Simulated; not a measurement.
# F14I2, PBE: a self-consistent calculation at fixed positions

Program: an electronic-structure code (development build), plane waves with its own PAW datasets. The cell matches entry 2310565 of the Crystallography Open Database, at 1.039 times its volume per atom.

## Input

Lengths are in Å, energies in eV and positions fractional. Keys for the starting density, mixing and convergence are left out.

```yaml
crystal:
  lattice:
    - [-8.851705, 0.0, 0.0]
    - [0.0, -4.491683, 3.109237]
    - [0.0, 4.491683, 3.109237]
  atoms:
    - { symbol: F, position: [0.93, 0.1645, 0.3373] }
    - { symbol: F, position: [0.07, 0.3373, 0.1645] }
    - { symbol: F, position: [0.57, 0.6645, 0.8373] }
    - { symbol: F, position: [0.43, 0.8373, 0.6645] }
    - { symbol: I, position: [0.0, 0.0, 0.0] }
    - { symbol: I, position: [0.5, 0.5, 0.5] }
    - { symbol: F, position: [0.1661, 0.9164, 0.1594] }
    - { symbol: F, position: [0.8339, 0.1594, 0.9164] }
    - { symbol: F, position: [0.3339, 0.4164, 0.6594] }
    - { symbol: F, position: [0.6661, 0.6594, 0.4164] }
    - { symbol: F, position: [0.0, 0.296, 0.296] }
    - { symbol: F, position: [0.5, 0.796, 0.796] }
    - { symbol: F, position: [0.8831, 0.9365, 0.2613] }
    - { symbol: F, position: [0.1169, 0.2613, 0.9365] }
    - { symbol: F, position: [0.6169, 0.4365, 0.7613] }
    - { symbol: F, position: [0.3831, 0.7613, 0.4365] }
kpoints:
  mp_grid: { grid: [2, 4, 4], shift: [0.5, 0.5, 0.5] }
magnetization:
  spin_polarized: false
scf:
  occupations: { method: fermi_dirac }
  lower_state_search: "off"
hamiltonian:
  pseudopotentials: { kind: paw }
  xc: pbe
basis:
  ecutwfc: 420
```

## Result

- Free energy: -26198.2276 eV per cell, -1637.3892 eV per atom (its zero depends on the PAW datasets)
- Energy extrapolated to zero smearing: -26198.2028 eV per cell
- Valence electrons: 132
- k-points at the start of the run: 6
- Spin: not polarised

Electrons near each atom are the smooth valence density's integral over a sphere (radii in Å: F 0.96, I 1.40). The spheres may overlap, only waves up to 11 Å⁻¹ are summed, and the values aren't ionic charges.

| Atom | Electrons |
|---|---|
| F 1 | 9.17 |
| F 2 | 9.17 |
| F 3 | 9.17 |
| F 4 | 9.17 |
| I 5 | 17.31 |
| I 6 | 17.31 |
| F 7 | 6.80 |
| F 8 | 6.80 |
| F 9 | 6.80 |
| F 10 | 6.80 |
| F 11 | 10.11 |
| F 12 | 10.11 |
| F 13 | 7.42 |
| F 14 | 7.42 |
| F 15 | 7.42 |
| F 16 | 7.42 |

Long-wave Fourier components of the smooth valence density, as its integral over the cell times exp(-iG·r), in electrons:

| h k l | d, Å | Re | Im |
|---|---|---|---|
| 0 1 -1 | 4.492 | 38.7 | 0.00 |
| 1 0 1 | 4.427 | 38.6 | -37.8 |
| 1 0 -1 | 4.427 | 38.6 | 37.8 |
| 1 1 0 | 4.427 | 38.6 | -37.8 |
| 1 -1 0 | 4.427 | 38.6 | 37.8 |
| 2 0 0 | 4.426 | 42.9 | 0.00 |
| 1 1 -1 | 4.005 | -2.06 | 0.00 |
| 1 -1 1 | 4.005 | 2.06 | 0.00 |
| 2 0 1 | 3.346 | 2.25 | -16.7 |
| 2 0 -1 | 3.346 | -2.25 | -16.7 |
| 2 1 0 | 3.346 | -2.25 | 16.7 |
| 2 -1 0 | 3.346 | 2.25 | 16.7 |
| 2 1 -1 | 3.153 | 36.7 | 0.00 |
| 2 -1 1 | 3.153 | 36.7 | 0.00 |

This state isn't known to be the ground state.
